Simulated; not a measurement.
# Bi8O15, r2SCAN: a self-consistent calculation at fixed positions

Program: an electronic-structure code (development build), plane waves with its own PAW datasets. The cell is a crystal's, with a point defect. It was generated, and needn't be a real material.

## Input

Lengths are in Å, energies in eV and positions fractional. Keys for the starting density, mixing and convergence are left out.

```yaml
crystal:
  lattice:
    - [4.337536, 2.568336, 5.342691]
    - [5.958023, -2.637586, 0.059899]
    - [1.584508, 5.257485, -5.344168]
  atoms:
    - { symbol: Bi, position: [0.253997, 0.245941, 0.262267] }
    - { symbol: Bi, position: [0.75963, 0.69887, 0.759195] }
    - { symbol: Bi, position: [0.259035, 0.255229, 0.730208] }
    - { symbol: Bi, position: [0.707585, 0.764679, 0.232063] }
    - { symbol: Bi, position: [0.227387, 0.767757, 0.036476] }
    - { symbol: Bi, position: [0.778916, 0.218063, 0.538767] }
    - { symbol: Bi, position: [0.251979, 0.76686, 0.477333] }
    - { symbol: Bi, position: [0.748365, 0.26432, 0.989806] }
    - { symbol: O, position: [0.443955, 0.901374, 0.765742] }
    - { symbol: O, position: [0.917299, 0.416068, 0.276915] }
    - { symbol: O, position: [0.394876, 0.238026, 0.526839] }
    - { symbol: O, position: [0.873618, 0.789204, 0.016772] }
    - { symbol: O, position: [0.554904, 0.096121, 0.179565] }
    - { symbol: O, position: [0.114278, 0.230658, 0.983754] }
    - { symbol: O, position: [0.618572, 0.721962, 0.481394] }
    - { symbol: O, position: [0.276095, 0.912502, 0.283403] }
    - { symbol: O, position: [0.780287, 0.432208, 0.786521] }
    - { symbol: O, position: [0.411657, 0.412966, 0.903588] }
    - { symbol: O, position: [0.920198, 0.851498, 0.386579] }
    - { symbol: O, position: [0.285357, 0.561879, 0.263385] }
    - { symbol: O, position: [0.761953, 0.094847, 0.728934] }
    - { symbol: O, position: [0.087599, 0.152047, 0.603491] }
    - { symbol: O, position: [0.572573, 0.599764, 0.094407] }
kpoints:
  mp_grid: { grid: [3, 3, 3], shift: [0.5, 0.0, 0.5] }
magnetization:
  spin_polarized: false
scf:
  occupations: { method: fermi_dirac }
  lower_state_search: "off"
hamiltonian:
  pseudopotentials: { kind: paw }
  xc: r2scan
total_charge: -1
basis:
  ecutwfc: 500
```

## Result

- Free energy: -107782.2413 eV per cell, -4686.1844 eV per atom (its zero depends on the PAW datasets)
- Energy extrapolated to zero smearing: -107782.1718 eV per cell
- Valence electrons: 211
- k-points at the start of the run: 14
- Spin: not polarised

Electrons near each atom are the smooth valence density's integral over a sphere (radii in Å: Bi 1.40, O 0.95). The spheres may overlap, only waves up to 11 Å⁻¹ are summed, and the values aren't ionic charges.

| Atom | Electrons |
|---|---|
| Bi 1 | 12.93 |
| Bi 2 | 13.61 |
| Bi 3 | 13.57 |
| Bi 4 | 13.29 |
| Bi 5 | 12.76 |
| Bi 6 | 13.36 |
| Bi 7 | 13.15 |
| Bi 8 | 12.83 |
| O 9 | 5.67 |
| O 10 | 5.62 |
| O 11 | 5.79 |
| O 12 | 5.68 |
| O 13 | 5.69 |
| O 14 | 5.59 |
| O 15 | 5.66 |
| O 16 | 5.95 |
| O 17 | 6.12 |
| O 18 | 5.69 |
| O 19 | 5.71 |
| O 20 | 5.84 |
| O 21 | 5.97 |
| O 22 | 5.96 |
| O 23 | 5.85 |

Long-wave Fourier components of the smooth valence density, as its integral over the cell times exp(-iG·r), in electrons:

| h k l | d, Å | Re | Im |
|---|---|---|---|
| 0 0 1 | 7.575 | 1.26 | -5.98 |
| 1 0 0 | 6.669 | -6.74 | 2.55 |
| 0 1 0 | 5.953 | 3.40 | -3.63 |
| 1 1 0 | 5.708 | -5.22 | -12.8 |
| 1 0 -1 | 5.325 | 12.4 | 5.71 |
| 1 1 -1 | 4.897 | -2.82 | 1.33 |
| 0 1 -1 | 4.774 | -32.5 | 2.38 |
| 1 0 1 | 4.738 | -17.0 | 7.82 |
| 0 1 1 | 4.592 | 8.31 | 2.20 |
| 1 1 1 | 4.282 | 7.30 | 2.98 |
| 0 0 2 | 3.788 | -8.30 | -4.38 |
| 1 -1 0 | 3.760 | 9.32 | 0.43 |
| 2 1 0 | 3.578 | 8.13 | -4.45 |
| 1 0 -2 | 3.473 | 3.66 | -5.20 |

This state isn't known to be the ground state.
